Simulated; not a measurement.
# S2TmK, PBE: a self-consistent calculation at fixed positions

Program: an electronic-structure code (development build), plane waves with its own PAW datasets. The cell is a known structure type with other elements put in, at an estimated volume. It was generated, and needn't be a real material.

## Input

Lengths are in Å, energies in eV and positions fractional. Keys for the starting density, mixing and convergence are left out.

```yaml
crystal:
  lattice:
    - [2.028687, 3.513787, 0.0]
    - [-2.028687, 3.513787, 0.0]
    - [0.0, -2.342525, 7.275003]
  atoms:
    - { symbol: S, position: [0.23501, 0.23501, 0.70503] }
    - { symbol: S, position: [0.76499, 0.76499, 0.29497] }
    - { symbol: Tm, position: [0.5, 0.5, 0.5] }
    - { symbol: K, position: [0.0, 0.0, 0.0] }
kpoints:
  mp_grid: { grid: [5, 5, 3], shift: [0.5, 0.5, 0.0] }
magnetization:
  spin_polarized: false
scf:
  occupations: { method: fermi_dirac }
  lower_state_search: "off"
hamiltonian:
  pseudopotentials: { kind: paw }
  xc: pbe
basis:
  ecutwfc: 420
```

## Result

- Free energy: -16259.9016 eV per cell, -4064.9754 eV per atom (its zero depends on the PAW datasets)
- Energy extrapolated to zero smearing: -16259.6873 eV per cell
- Valence electrons: 44
- k-points at the start of the run: 24
- Spin: not polarised

Electrons near each atom are the smooth valence density's integral over a sphere (radii in Å: S 1.32, Tm 1.40, K 1.40). The spheres may overlap, only waves up to 11 Å⁻¹ are summed, and the values aren't ionic charges.

| Atom | Electrons |
|---|---|
| S 1 | 5.33 |
| S 2 | 5.33 |
| Tm 3 | 20.77 |
| K 4 | 7.89 |

Long-wave Fourier components of the smooth valence density, as its integral over the cell times exp(-iG·r), in electrons:

| h k l | d, Å | Re | Im |
|---|---|---|---|
| 0 0 1 | 7.275 | -16.2 | 0.00 |
| 0 0 2 | 3.638 | 17.2 | 0.00 |
| 1 0 0 | 3.469 | -10.6 | 0.00 |
| 0 1 0 | 3.469 | -10.6 | 0.00 |
| 1 1 -1 | 3.469 | -10.6 | 0.00 |
| 0 1 -1 | 3.345 | 15.9 | 0.00 |
| 1 0 -1 | 3.345 | 15.9 | 0.00 |
| 1 1 0 | 3.345 | 15.9 | 0.00 |
| 1 1 -2 | 2.954 | 25.4 | 0.00 |
| 0 1 1 | 2.954 | 25.4 | 0.00 |
| 1 0 1 | 2.954 | 25.4 | 0.00 |
| 1 1 1 | 2.737 | -8.22 | 0.00 |
| 0 1 -2 | 2.737 | -8.22 | 0.00 |
| 1 0 -2 | 2.737 | -8.22 | 0.00 |

This state isn't known to be the ground state.
